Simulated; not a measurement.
# LuS2Rb, PBE: a self-consistent calculation at fixed positions

Program: an electronic-structure code (development build), plane waves with its own PAW datasets. The cell matches entry 4030790 of the Crystallography Open Database, at 1.038 times its volume per atom.

## Input

Lengths are in Å, energies in eV and positions fractional. Keys for the starting density, mixing and convergence are left out.

```yaml
crystal:
  lattice:
    - [2.020212, 3.499103, 0.0]
    - [-2.020212, 3.499103, 0.0]
    - [0.0, -2.332735, 7.706946]
  atoms:
    - { symbol: Lu, position: [0.5, 0.5, 0.5] }
    - { symbol: S, position: [0.2303, 0.2303, 0.6909] }
    - { symbol: S, position: [0.7697, 0.7697, 0.3091] }
    - { symbol: Rb, position: [0.0, 0.0, 0.0] }
kpoints:
  mp_grid: { grid: [5, 5, 3], shift: [0.0, 0.0, 0.0] }
magnetization:
  spin_polarized: false
scf:
  occupations: { method: fermi_dirac }
  lower_state_search: "off"
hamiltonian:
  pseudopotentials: { kind: paw }
  xc: pbe
basis:
  ecutwfc: 420
```

## Result

- Free energy: -19811.1622 eV per cell, -4952.7905 eV per atom (its zero depends on the PAW datasets)
- Energy extrapolated to zero smearing: -19811.1622 eV per cell
- Valence electrons: 46
- k-points at the start of the run: 24
- Spin: not polarised

Electrons near each atom are the smooth valence density's integral over a sphere (radii in Å: Lu 1.40, S 1.32, Rb 1.40). The spheres may overlap, only waves up to 11 Å⁻¹ are summed, and the values aren't ionic charges.

| Atom | Electrons |
|---|---|
| Lu 1 | 22.75 |
| S 2 | 5.37 |
| S 3 | 5.37 |
| Rb 4 | 7.49 |

Long-wave Fourier components of the smooth valence density, as its integral over the cell times exp(-iG·r), in electrons:

| h k l | d, Å | Re | Im |
|---|---|---|---|
| 0 0 1 | 7.707 | -19.4 | 0.00 |
| 0 0 2 | 3.853 | 19.1 | 0.00 |
| 0 1 0 | 3.460 | -12.7 | 0.00 |
| 1 1 -1 | 3.460 | -12.7 | 0.00 |
| 1 0 0 | 3.460 | -12.7 | 0.00 |
| 0 1 -1 | 3.349 | 16.7 | 0.00 |
| 1 1 0 | 3.349 | 16.7 | 0.00 |
| 1 0 -1 | 3.349 | 16.7 | 0.00 |
| 0 1 1 | 2.993 | 26.0 | 0.00 |
| 1 0 1 | 2.993 | 26.0 | 0.00 |
| 1 1 -2 | 2.993 | 26.0 | 0.00 |
| 0 1 -2 | 2.790 | -9.94 | 0.00 |
| 1 0 -2 | 2.790 | -9.94 | 0.00 |
| 1 1 1 | 2.790 | -9.94 | 0.00 |

This state isn't known to be the ground state.
